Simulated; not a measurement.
# Cd2Pr2, PBE: a self-consistent calculation at fixed positions

Program: an electronic-structure code (development build), plane waves with its own PAW datasets. The cell matches entry 1524969 of the Crystallography Open Database, at 0.995 times its volume per atom.

## Input

Lengths are in Å, energies in eV and positions fractional. Keys for the starting density, mixing and convergence are left out.

```yaml
crystal:
  lattice:
    - [3.76416357, 0.0, 3.89396232]
    - [0.0, 3.76416357, 0.0]
    - [3.76416357, 0.0, -3.89396232]
  atoms:
    - { symbol: Cd, position: [0.0, 0.0, 0.0] }
    - { symbol: Cd, position: [0.5, 0.0, 0.5] }
    - { symbol: Pr, position: [0.0, 0.5, 0.5], spin: 2.0 }
    - { symbol: Pr, position: [0.5, 0.5, 0.0], spin: 2.0 }
kpoints:
  mp_grid: { grid: [4, 5, 4], shift: [0.0, 0.0, 0.0] }
magnetization:
  spin_polarized: true
scf:
  occupations: { method: tetrahedron }
hamiltonian:
  pseudopotentials: { kind: paw }
  xc: pbe
basis:
  ecutwfc: 420
```

## Result

- Free energy: -30378.9384 eV per cell, -7594.7346 eV per atom (its zero depends on the PAW datasets)
- Valence electrons: 66
- k-points at the start of the run: 42 (the crystal's symmetry wasn't imposed)
- Spin: collinear
- Total spin moment of the cell: about 5.3 μB

Electrons near each atom are the smooth valence density's integral over a sphere (radii in Å: Cd 1.40, Pr 1.40). The spheres may overlap, only waves up to 11 Å⁻¹ are summed, and the values aren't ionic charges. The spin moments are the program's own, from other spheres that don't overlap.

| Atom | Electrons | Spin moment, μB |
|---|---|---|
| Cd 1 | 18.83 | 0.03 |
| Cd 2 | 18.83 | 0.03 |
| Pr 3 | 10.46 | 2.35 |
| Pr 4 | 10.46 | 2.38 |

Long-wave Fourier components of the smooth valence density, as the integral over the cell of the density times exp(-iG·r), in electrons:

| h k l | d, Å | Re | Im |
|---|---|---|---|
| 1 0 -1 | 3.894 | 16.0 | 0.00 |
| 0 1 0 | 3.764 | 16.0 | 0.00 |
| 1 0 1 | 3.764 | 16.0 | 0.00 |
| 2 0 0 | 2.706 | 34.5 | 0.00 |
| 0 0 2 | 2.706 | 34.5 | 0.00 |
| 1 1 -1 | 2.706 | 34.5 | 0.00 |
| 1 -1 -1 | 2.706 | 34.5 | 0.00 |
| 1 1 1 | 2.662 | 33.9 | 0.00 |
| 1 -1 1 | 2.662 | 33.9 | 0.00 |
| 0 1 2 | 2.197 | 13.9 | 0.00 |
| 0 1 -2 | 2.197 | 13.9 | 0.00 |
| 2 1 0 | 2.197 | 13.9 | 0.00 |
| 2 -1 0 | 2.197 | 13.9 | 0.00 |
| 1 -1 2 | 2.017 | -0.02 | 0.00 |

This state isn't known to be the ground state. An open f shell has many self-consistent states, and a run often ends in a higher one.
